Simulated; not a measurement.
# TlS2Co2, PBE with spin-orbit coupling: a self-consistent calculation at fixed positions

Program: an electronic-structure code (development build), plane waves with its own PAW datasets. The cell is a known structure type with other elements put in, then strained and with its atoms displaced. It was generated, and needn't be a real material.

## Input

Lengths are in Å, energies in eV and positions fractional. Keys for the starting density, mixing and convergence are left out.

```yaml
crystal:
  lattice:
    - [0.058898, 3.769484, 0.028193]
    - [3.768391, 0.058898, 0.003638]
    - [1.907263, 1.864741, -6.491845]
  atoms:
    - { symbol: Tl, position: [0.981052, 0.996576, 0.98988] }
    - { symbol: S, position: [0.3261, 0.333926, 0.288976] }
    - { symbol: S, position: [0.679774, 0.676483, 0.690696] }
    - { symbol: Co, position: [0.752493, 0.249838, 0.50535], spin: 3, spin_axis: [0.27175, 0.26569, -0.92497] }
    - { symbol: Co, position: [0.217981, 0.749212, 0.48456], spin: 3, spin_axis: [0.27175, 0.26569, -0.92497] }
kpoints:
  mp_grid: { grid: [5, 5, 3], shift: [0.5, 0.0, 0.5] }
magnetization:
  noncollinear: true
  spin_orbit: true
scf:
  occupations: { method: fermi_dirac }
hamiltonian:
  pseudopotentials: { kind: paw_fr }
  xc: pbe
basis:
  ecutwfc: 420
```

## Result

- Free energy: -23538.1664 eV per cell, -4707.6333 eV per atom (its zero depends on the PAW datasets)
- Energy extrapolated to zero smearing: -23538.0979 eV per cell
- Valence electrons: 59
- k-points at the start of the run: 75
- Spin: spinor wavefunctions
- Total spin moment of the cell: about (1.9, 0.5, -0.2) μB

Electrons near each atom are the smooth valence density's integral over a sphere (radii in Å: Tl 1.40, S 1.32, Co 1.39). The spheres may overlap, only waves up to 11 Å⁻¹ are summed, and the values aren't ionic charges. The spin moments are the program's own, under a smooth weight round each atom that overlaps its neighbours', so an atom can show some of a neighbour's spin and they needn't add up to the total.

| Atom | Electrons | Spin moment (x, y, z), μB |
|---|---|---|
| Tl 1 | 11.19 | 0.01, 0.00, 0.00 |
| S 2 | 5.45 | 0.08, 0.02, -0.01 |
| S 3 | 5.57 | 0.07, 0.02, -0.01 |
| Co 4 | 16.96 | 0.89, 0.23, -0.08 |
| Co 5 | 17.00 | 0.81, 0.20, -0.08 |

Long-wave Fourier components of the smooth valence density, as the integral over the cell of the density times exp(-iG·r), in electrons:

| h k l | d, Å | Re | Im |
|---|---|---|---|
| 0 0 1 | 6.507 | -23.5 | -0.49 |
| 1 0 0 | 3.634 | 8.14 | 1.30 |
| 0 1 0 | 3.620 | 4.93 | 0.28 |
| 0 1 1 | 3.617 | 5.30 | 0.61 |
| 1 0 1 | 3.605 | -1.52 | 0.67 |
| 0 0 2 | 3.254 | 28.5 | 1.97 |
| 1 0 -1 | 2.866 | 10.1 | -0.09 |
| 0 1 -1 | 2.847 | 9.51 | -0.68 |
| 0 1 2 | 2.842 | 7.36 | 1.15 |
| 1 0 2 | 2.824 | 16.0 | 2.91 |
| 1 1 1 | 2.707 | -13.2 | -1.70 |
| 1 -1 0 | 2.623 | -13.3 | -1.46 |
| 1 1 0 | 2.510 | 25.9 | 3.07 |
| 1 1 2 | 2.489 | 27.0 | 4.95 |

This state isn't known to be the ground state.
